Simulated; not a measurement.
# Nd8Ni6Ir16, a composed functional: a self-consistent calculation at fixed positions

Program: an electronic-structure code (development build), plane waves with its own PAW datasets. The cell is disordered. It was generated, and needn't be a real material.

## Input

Lengths are in Å, energies in eV and positions fractional. Keys for the starting density, mixing and convergence are left out.

```yaml
crystal:
  lattice:
    - [8.280495, -0.31117, 0.113569]
    - [0.421157, 7.222589, 0.412915]
    - [0.069974, 0.927026, 8.370629]
  atoms:
    - { symbol: Nd, position: [0.305665, 0.632082, 0.403069] }
    - { symbol: Nd, position: [0.258725, 0.201167, 0.757379] }
    - { symbol: Nd, position: [0.148975, 0.901246, 0.117794] }
    - { symbol: Nd, position: [0.765247, 0.965803, 0.956806] }
    - { symbol: Nd, position: [0.44385, 0.766343, 0.949185] }
    - { symbol: Nd, position: [0.694912, 0.450204, 0.03604] }
    - { symbol: Nd, position: [0.106459, 0.644273, 0.872434] }
    - { symbol: Nd, position: [0.666267, 0.69057, 0.419899] }
    - { symbol: Ni, position: [0.362236, 0.416831, 0.954743] }
    - { symbol: Ni, position: [0.08403, 0.502132, 0.609252] }
    - { symbol: Ni, position: [0.289553, 0.99182, 0.40579] }
    - { symbol: Ni, position: [0.890117, 0.379927, 0.280422] }
    - { symbol: Ni, position: [0.873452, 0.461763, 0.771373] }
    - { symbol: Ni, position: [0.65748, 0.117875, 0.199072] }
    - { symbol: Ir, position: [0.005725, 0.246058, 0.960746] }
    - { symbol: Ir, position: [0.987237, 0.764834, 0.441574] }
    - { symbol: Ir, position: [0.736484, 0.224606, 0.696229] }
    - { symbol: Ir, position: [0.503982, 0.400047, 0.598652] }
    - { symbol: Ir, position: [0.633488, 0.624384, 0.737113] }
    - { symbol: Ir, position: [0.410795, 0.819596, 0.628025] }
    - { symbol: Ir, position: [0.97262, 0.225024, 0.527148] }
    - { symbol: Ir, position: [0.164764, 0.217136, 0.225631] }
    - { symbol: Ir, position: [0.461706, 0.911197, 0.217267] }
    - { symbol: Ir, position: [0.120302, 0.52892, 0.18745] }
    - { symbol: Ir, position: [0.396487, 0.281882, 0.366524] }
    - { symbol: Ir, position: [0.914871, 0.061383, 0.286833] }
    - { symbol: Ir, position: [0.127615, 0.926328, 0.622987] }
    - { symbol: Ir, position: [0.860165, 0.825857, 0.687879] }
    - { symbol: Ir, position: [0.674444, 0.248232, 0.423744] }
    - { symbol: Ir, position: [0.877916, 0.695203, 0.181024] }
kpoints:
  mp_grid: { grid: [2, 3, 2], shift: [0.5, 0.0, 0.0] }
magnetization:
  spin_polarized: false
scf:
  occupations: { method: fermi_dirac }
  lower_state_search: "off"
hamiltonian:
  pseudopotentials: { kind: paw }
  xc: { exchange: { slater: 0.68, rpw86: 0.32 }, correlation: pbe }
basis:
  ecutwfc: 420
```

## Result

- Free energy: -279509.1289 eV per cell, -9316.9710 eV per atom (its zero depends on the PAW datasets)
- Energy extrapolated to zero smearing: -279507.4084 eV per cell
- Valence electrons: 492
- k-points at the start of the run: 6
- Spin: not polarised

Electrons near each atom are the smooth valence density's integral over a sphere (radii in Å: Nd 1.40, Ni 1.38, Ir 1.40). The spheres may overlap, only waves up to 11 Å⁻¹ are summed, and the values aren't ionic charges.

| Atom | Electrons |
|---|---|
| Nd 1 | 12.27 |
| Nd 2 | 11.84 |
| Nd 3 | 12.21 |
| Nd 4 | 11.97 |
| Nd 5 | 12.05 |
| Nd 6 | 11.89 |
| Nd 7 | 12.08 |
| Nd 8 | 12.01 |
| Ni 9 | 17.52 |
| Ni 10 | 18.17 |
| Ni 11 | 19.02 |
| Ni 12 | 18.96 |
| Ni 13 | 18.68 |
| Ni 14 | 18.53 |
| Ir 15 | 16.11 |
| Ir 16 | 16.65 |
| Ir 17 | 16.52 |
| Ir 18 | 16.65 |
| Ir 19 | 16.70 |
| Ir 20 | 16.36 |
| Ir 21 | 16.31 |
| Ir 22 | 16.82 |
| Ir 23 | 16.37 |
| Ir 24 | 16.77 |
| Ir 25 | 16.45 |
| Ir 26 | 16.58 |
| Ir 27 | 16.70 |
| Ir 28 | 16.46 |
| Ir 29 | 16.72 |
| Ir 30 | 16.61 |

Long-wave Fourier components of the smooth valence density, as its integral over the cell times exp(-iG·r), in electrons:

| h k l | d, Å | Re | Im |
|---|---|---|---|
| 0 0 1 | 8.303 | -45.6 | -22.4 |
| 1 0 0 | 8.284 | 43.0 | 6.75 |
| 0 1 0 | 7.144 | -18.3 | -18.6 |
| 0 1 1 | 5.925 | -35.7 | -37.1 |
| 1 0 1 | 5.907 | -10.9 | 0.95 |
| 1 0 -1 | 5.823 | 9.98 | 11.3 |
| 1 1 0 | 5.461 | 7.06 | -15.9 |
| 1 -1 0 | 5.361 | -24.4 | -5.74 |
| 0 1 -1 | 5.018 | 8.90 | 39.5 |
| 1 1 1 | 4.879 | -6.67 | 19.9 |
| 1 -1 -1 | 4.761 | 5.82 | 10.6 |
| 1 1 -1 | 4.301 | -31.7 | -6.42 |
| 1 -1 1 | 4.284 | 7.01 | 54.8 |
| 0 0 2 | 4.152 | -38.1 | -13.5 |

This state isn't known to be the ground state.
